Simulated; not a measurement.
# H6Cs2Be2, r2SCAN: a self-consistent calculation at fixed positions

Program: an electronic-structure code (development build), plane waves with its own PAW datasets. The cell is strained, with displaced atoms. It was generated, and needn't be a real material.

## Input

Lengths are in Å, energies in eV and positions fractional. Keys for the starting density, mixing and convergence are left out.

```yaml
crystal:
  lattice:
    - [5.019472, 0.002082, -0.004557]
    - [0.002425, 5.844438, 0.006444]
    - [-2.390264, 0.007112, 7.371966]
  atoms:
    - { symbol: H, position: [0.896793, 0.248272, 0.640747] }
    - { symbol: H, position: [0.077258, 0.768073, 0.356235] }
    - { symbol: Cs, position: [0.187941, 0.752849, 0.763656] }
    - { symbol: Cs, position: [0.822856, 0.262237, 0.222577] }
    - { symbol: H, position: [0.69403, 0.452688, 0.824274] }
    - { symbol: H, position: [0.305161, 0.935613, 0.173468] }
    - { symbol: H, position: [0.288971, 0.558983, 0.175981] }
    - { symbol: H, position: [0.719408, 0.060664, 0.848727] }
    - { symbol: Be, position: [0.744774, 0.244339, 0.755804] }
    - { symbol: Be, position: [0.230156, 0.754427, 0.24145] }
kpoints:
  mp_grid: { grid: [4, 3, 3], shift: [0.5, 0.0, 0.5] }
magnetization:
  spin_polarized: false
scf:
  occupations: { method: fermi_dirac, width: 0.058 }
  lower_state_search: "off"
hamiltonian:
  pseudopotentials: { kind: paw }
  xc: r2scan
basis:
  ecutwfc: 500
```

## Result

- Free energy: -11655.6690 eV per cell, -1165.5669 eV per atom (its zero depends on the PAW datasets)
- Energy extrapolated to zero smearing: -11655.6690 eV per cell
- Valence electrons: 28
- k-points at the start of the run: 18
- Spin: not polarised

Electrons near each atom are the smooth valence density's integral over a sphere (radii in Å: H 0.66, Cs 1.40, Be 1.31). The spheres may overlap, only waves up to 11 Å⁻¹ are summed, and the values aren't ionic charges.

| Atom | Electrons |
|---|---|
| H 1 | 0.73 |
| H 2 | 0.73 |
| Cs 3 | 6.68 |
| Cs 4 | 6.69 |
| H 5 | 0.72 |
| H 6 | 0.75 |
| H 7 | 0.74 |
| H 8 | 0.74 |
| Be 9 | 2.43 |
| Be 10 | 2.54 |

Long-wave Fourier components of the smooth valence density, as its integral over the cell times exp(-iG·r), in electrons:

| h k l | d, Å | Re | Im |
|---|---|---|---|
| 0 0 1 | 7.370 | 2.77 | -0.04 |
| 0 1 0 | 5.844 | -0.21 | 0.11 |
| 1 0 0 | 4.773 | 5.34 | 0.01 |
| 1 0 -1 | 4.729 | -4.54 | 0.90 |
| 0 1 1 | 4.584 | -5.70 | -0.10 |
| 0 1 -1 | 4.574 | 5.67 | -0.78 |
| 1 1 0 | 3.700 | 11.8 | -0.48 |
| 1 -1 0 | 3.694 | -11.7 | -0.23 |
| 0 0 2 | 3.685 | -12.3 | -0.60 |
| 1 1 -1 | 3.676 | 3.61 | -0.65 |
| 1 -1 -1 | 3.676 | -3.35 | 0.17 |
| 1 0 1 | 3.538 | 0.57 | -0.06 |
| 1 0 -2 | 3.484 | -2.61 | 0.73 |
| 0 1 2 | 3.120 | -1.72 | -0.04 |

This state isn't known to be the ground state.
